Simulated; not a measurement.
# In5IrYb, PBE: a self-consistent calculation at fixed positions

Program: an electronic-structure code (development build), plane waves with its own PAW datasets. The cell matches entry 7222791 of the Crystallography Open Database, at 1.031 times its volume per atom.

## Input

Lengths are in Å, energies in eV and positions fractional. Keys for the starting density, mixing and convergence are left out.

```yaml
crystal:
  lattice:
    - [4.66743473, 0.0, 0.0]
    - [0.0, 4.66743473, 0.0]
    - [0.0, 0.0, 7.47874677]
  atoms:
    - { symbol: In, position: [0.5, 0.5, 0.0] }
    - { symbol: Ir, position: [0.0, 0.0, 0.5] }
    - { symbol: In, position: [0.5, 0.0, 0.29974] }
    - { symbol: In, position: [0.0, 0.5, 0.29974] }
    - { symbol: In, position: [0.5, 0.0, 0.70026] }
    - { symbol: In, position: [0.0, 0.5, 0.70026] }
    - { symbol: Yb, position: [0.0, 0.0, 0.0] }
kpoints:
  mp_grid: { grid: [4, 4, 3], shift: [0.5, 0.5, 0.5] }
magnetization:
  spin_polarized: true
scf:
  occupations: { method: fermi_dirac }
hamiltonian:
  pseudopotentials: { kind: paw }
  xc: pbe
basis:
  ecutwfc: 420
```

## Result

- Free energy: -53721.9834 eV per cell, -7674.5691 eV per atom (its zero depends on the PAW datasets)
- Energy extrapolated to zero smearing: -53721.9064 eV per cell
- Valence electrons: 106
- k-points at the start of the run: 6
- Spin: collinear, with every site's spin moment under 0.01 μB

Electrons near each atom are the smooth valence density's integral over a sphere (radii in Å: In 1.40, Ir 1.40, Yb 1.40). The spheres may overlap, only waves up to 11 Å⁻¹ are summed, and the values aren't ionic charges.

| Atom | Electrons |
|---|---|
| In 1 | 11.49 |
| Ir 2 | 16.00 |
| In 3 | 11.52 |
| In 4 | 11.52 |
| In 5 | 11.52 |
| In 6 | 11.52 |
| Yb 7 | 22.07 |

Long-wave Fourier components of the smooth valence density, as the integral over the cell of the density times exp(-iG·r), in electrons:

| h k l | d, Å | Re | Im |
|---|---|---|---|
| 0 0 1 | 7.479 | 4.01 | 0.00 |
| 0 1 0 | 4.667 | 23.5 | 0.00 |
| 1 0 0 | 4.667 | 23.5 | 0.00 |
| 0 1 1 | 3.960 | -2.93 | 0.00 |
| 0 1 -1 | 3.960 | -2.93 | 0.00 |
| 1 0 1 | 3.960 | -2.93 | 0.00 |
| 1 0 -1 | 3.960 | -2.93 | 0.00 |
| 0 0 2 | 3.739 | 10.4 | 0.00 |
| 1 1 0 | 3.300 | 3.62 | 0.00 |
| 1 -1 0 | 3.300 | 3.62 | 0.00 |
| 1 1 1 | 3.019 | 23.3 | 0.00 |
| 1 1 -1 | 3.019 | 23.3 | 0.00 |
| 1 -1 1 | 3.019 | 23.3 | 0.00 |
| 1 -1 -1 | 3.019 | 23.3 | 0.00 |

This state isn't known to be the ground state.
